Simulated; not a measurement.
# Ge2Sm2Co2, PBE: a self-consistent calculation at fixed positions

Program: an electronic-structure code (development build), plane waves with its own PAW datasets. The cell is a known structure type with other elements put in, then strained and with its atoms displaced. It was generated, and needn't be a real material.

## Input

Lengths are in Å, energies in eV and positions fractional. Keys for the starting density, mixing and convergence are left out.

```yaml
crystal:
  lattice:
    - [4.129076, 0.052577, 0.026431]
    - [0.052577, 4.095257, 0.014635]
    - [0.043317, 0.023985, 6.727401]
  atoms:
    - { symbol: Ge, position: [0.001724, 0.473003, 0.805343], spin: 0.0 }
    - { symbol: Ge, position: [0.556711, 0.967122, 0.22121], spin: 0.0 }
    - { symbol: Sm, position: [0.978603, 0.48794, 0.310927], spin: 5.0 }
    - { symbol: Sm, position: [0.482954, 0.937762, 0.671172], spin: 5.0 }
    - { symbol: Co, position: [0.015788, 0.983706, 0.990412], spin: 3.0 }
    - { symbol: Co, position: [0.541683, 0.483887, 0.024211], spin: 3.0 }
kpoints:
  mp_grid: { grid: [4, 5, 3], shift: [0.0, 0.5, 0.5] }
magnetization:
  spin_polarized: true
scf:
  occupations: { method: fermi_dirac, width: 0.1085 }
hamiltonian:
  pseudopotentials: { kind: paw }
  xc: pbe
basis:
  ecutwfc: 420
```

## Result

- Free energy: -35333.7042 eV per cell, -5888.9507 eV per atom (its zero depends on the PAW datasets)
- Energy extrapolated to zero smearing: -35333.3596 eV per cell
- Valence electrons: 94
- k-points at the start of the run: 31
- Spin: collinear
- Total spin moment of the cell: about 11.6 μB

Electrons near each atom are the smooth valence density's integral over a sphere (radii in Å: Ge 1.40, Sm 1.40, Co 1.39). The spheres may overlap, only waves up to 11 Å⁻¹ are summed, and the values aren't ionic charges. The spin moments are the program's own, from other spheres that don't overlap.

| Atom | Electrons | Spin moment, μB |
|---|---|---|
| Ge 1 | 13.24 | -0.01 |
| Ge 2 | 13.28 | -0.01 |
| Sm 3 | 13.92 | 5.41 |
| Sm 4 | 13.84 | 5.53 |
| Co 5 | 16.78 | -0.08 |
| Co 6 | 16.81 | -0.14 |

Long-wave Fourier components of the smooth valence density, as its integral over the cell times exp(-iG·r), in electrons:

| h k l | d, Å | Re | Im |
|---|---|---|---|
| 0 0 1 | 6.727 | 26.6 | -2.69 |
| 1 0 0 | 4.128 | 1.11 | 6.48 |
| 0 1 0 | 4.094 | -0.90 | 3.87 |
| 1 0 1 | 3.538 | 9.99 | 7.25 |
| 0 1 1 | 3.508 | -2.79 | -1.36 |
| 1 0 -1 | 3.498 | -3.20 | -1.75 |
| 0 1 -1 | 3.487 | -1.67 | -2.05 |
| 0 0 2 | 3.363 | -4.12 | -0.79 |
| 1 1 0 | 2.945 | -10.0 | -7.92 |
| 1 -1 0 | 2.870 | -9.98 | 1.76 |
| 1 1 1 | 2.712 | 29.3 | 0.63 |
| 1 1 -1 | 2.684 | 20.8 | -0.14 |
| 1 -1 1 | 2.644 | 24.8 | -7.17 |
| 1 -1 -1 | 2.636 | 23.9 | -4.73 |

This state isn't known to be the ground state. An open f shell has many self-consistent states, and a run often ends in a higher one.
